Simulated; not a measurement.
# S2Cr2, PBE +U: a self-consistent calculation at fixed positions

Program: an electronic-structure code (development build), plane waves with its own PAW datasets. The cell is a known structure type with other elements put in, then strained and with its atoms displaced. It was generated, and needn't be a real material.

## Input

Lengths are in Å, energies in eV and positions fractional. Keys for the starting density, mixing and convergence are left out.

```yaml
crystal:
  lattice:
    - [1.850909, 3.150522, -0.007512]
    - [-1.81569, 3.130188, -0.018953]
    - [0.018595, -0.024835, 5.725611]
  atoms:
    - { symbol: S, position: [0.331937, 0.34648, 0.239978] }
    - { symbol: S, position: [0.653801, 0.660852, 0.731886] }
    - { symbol: Cr, position: [0.953074, 0.035802, 0.00046] }
    - { symbol: Cr, position: [0.016696, 0.962271, 0.49557] }
kpoints:
  mp_grid: { grid: [6, 6, 3], shift: [0.0, 0.0, 0.0] }
magnetization:
  spin_polarized: true
scf:
  occupations: { method: fermi_dirac, width: 0.0317 }
hamiltonian:
  pseudopotentials: { kind: paw }
  xc: pbe
  hubbard:
    projectors: all-electron-ortho-atomic
    sites: [{ species: Cr, l: d, u_eff: 5.65 }]
    double_counting: amf
basis:
  ecutwfc: 420
```

## Result

- Free energy: -8567.9477 eV per cell, -2141.9869 eV per atom (its zero depends on the PAW datasets)
- Energy extrapolated to zero smearing: -8567.9477 eV per cell
- Valence electrons: 40
- k-points at the start of the run: 56
- Spin: collinear, with every site's spin moment under 0.01 μB

Electrons near each atom are the smooth valence density's integral over a sphere (radii in Å: S 1.32, Cr 1.40). The spheres may overlap, only waves up to 11 Å⁻¹ are summed, and the values aren't ionic charges.

| Atom | Electrons |
|---|---|
| S 1 | 5.55 |
| S 2 | 5.53 |
| Cr 3 | 13.08 |
| Cr 4 | 13.15 |

Long-wave Fourier components of the smooth valence density, as the integral over the cell of the density times exp(-iG·r), in electrons:

| h k l | d, Å | Re | Im |
|---|---|---|---|
| 0 0 1 | 5.725 | -0.25 | -0.40 |
| 1 0 0 | 3.182 | 15.8 | 1.66 |
| 0 1 0 | 3.151 | 15.5 | 0.19 |
| 1 1 0 | 3.140 | 16.7 | 1.89 |
| 0 0 2 | 2.863 | 13.2 | -0.45 |
| 1 0 1 | 2.783 | -4.16 | 2.76 |
| 1 0 -1 | 2.780 | 3.63 | 3.63 |
| 0 1 -1 | 2.772 | 3.84 | -4.26 |
| 1 1 -1 | 2.763 | -4.08 | 0.01 |
| 0 1 1 | 2.749 | -3.60 | -4.58 |
| 1 1 1 | 2.743 | 4.17 | -0.37 |
| 1 0 2 | 2.129 | 15.0 | 1.95 |
| 0 1 -2 | 2.129 | 15.0 | -0.45 |
| 1 0 -2 | 2.127 | 14.7 | 0.82 |

This state isn't known to be the ground state.
